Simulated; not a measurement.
# Sc, PBE: a self-consistent calculation at fixed positions

Program: an electronic-structure code (development build), plane waves with its own PAW datasets. The system is an isolated atom, molecule or cluster in a periodic box.

## Input

Lengths are in Å, energies in eV and positions fractional. Keys for the starting density, mixing and convergence are left out.

```yaml
crystal:
  lattice:
    - [8.686392, 0.0, 0.0]
    - [0.0, 8.686392, 0.0]
    - [0.0, 0.0, 8.686392]
  atoms:
    - { symbol: Sc, position: [0.5, 0.5, 0.5], spin: 1.0 }
kpoints:
  mp_grid: { grid: [1, 1, 1], shift: [0.0, 0.0, 0.0] }
magnetization:
  spin_polarized: true
scf:
  occupations: { method: fermi_dirac }
hamiltonian:
  pseudopotentials: { kind: paw }
  xc: pbe
basis:
  ecutwfc: 420
```

## Result

- Free energy: -2131.8109 eV per cell, -2131.8109 eV per atom (its zero depends on the PAW datasets)
- Energy extrapolated to zero smearing: -2131.7246 eV per cell
- Valence electrons: 11
- k-points at the start of the run: 1
- Spin: collinear
- Total spin moment of the cell: about 1.1 μB

Electrons near each atom are the smooth valence density's integral over a sphere (radii in Å: Sc 1.40). The spheres may overlap, only waves up to 11 Å⁻¹ are summed, and the values aren't ionic charges. The spin moments are the program's own, from other spheres that don't overlap.

| Atom | Electrons | Spin moment, μB |
|---|---|---|
| Sc 1 | 9.21 | 1.11 |

Long-wave Fourier components of the smooth valence density, as its integral over the cell times exp(-iG·r), in electrons:

| h k l | d, Å | Re | Im |
|---|---|---|---|
| 0 0 1 | 8.686 | -9.93 | 0.00 |
| 0 1 0 | 8.686 | -9.93 | 0.00 |
| 1 0 0 | 8.686 | -9.93 | 0.00 |
| 0 1 1 | 6.142 | 9.11 | 0.00 |
| 0 1 -1 | 6.142 | 9.11 | 0.00 |
| 1 0 1 | 6.142 | 9.11 | 0.00 |
| 1 0 -1 | 6.142 | 9.11 | 0.00 |
| 1 1 0 | 6.142 | 9.11 | 0.00 |
| 1 -1 0 | 6.142 | 9.11 | 0.00 |
| 1 1 1 | 5.015 | -8.46 | 0.00 |
| 1 1 -1 | 5.015 | -8.46 | 0.00 |
| 1 -1 1 | 5.015 | -8.46 | 0.00 |
| 1 -1 -1 | 5.015 | -8.46 | 0.00 |
| 0 0 2 | 4.343 | 7.96 | 0.00 |

This state isn't known to be the ground state.
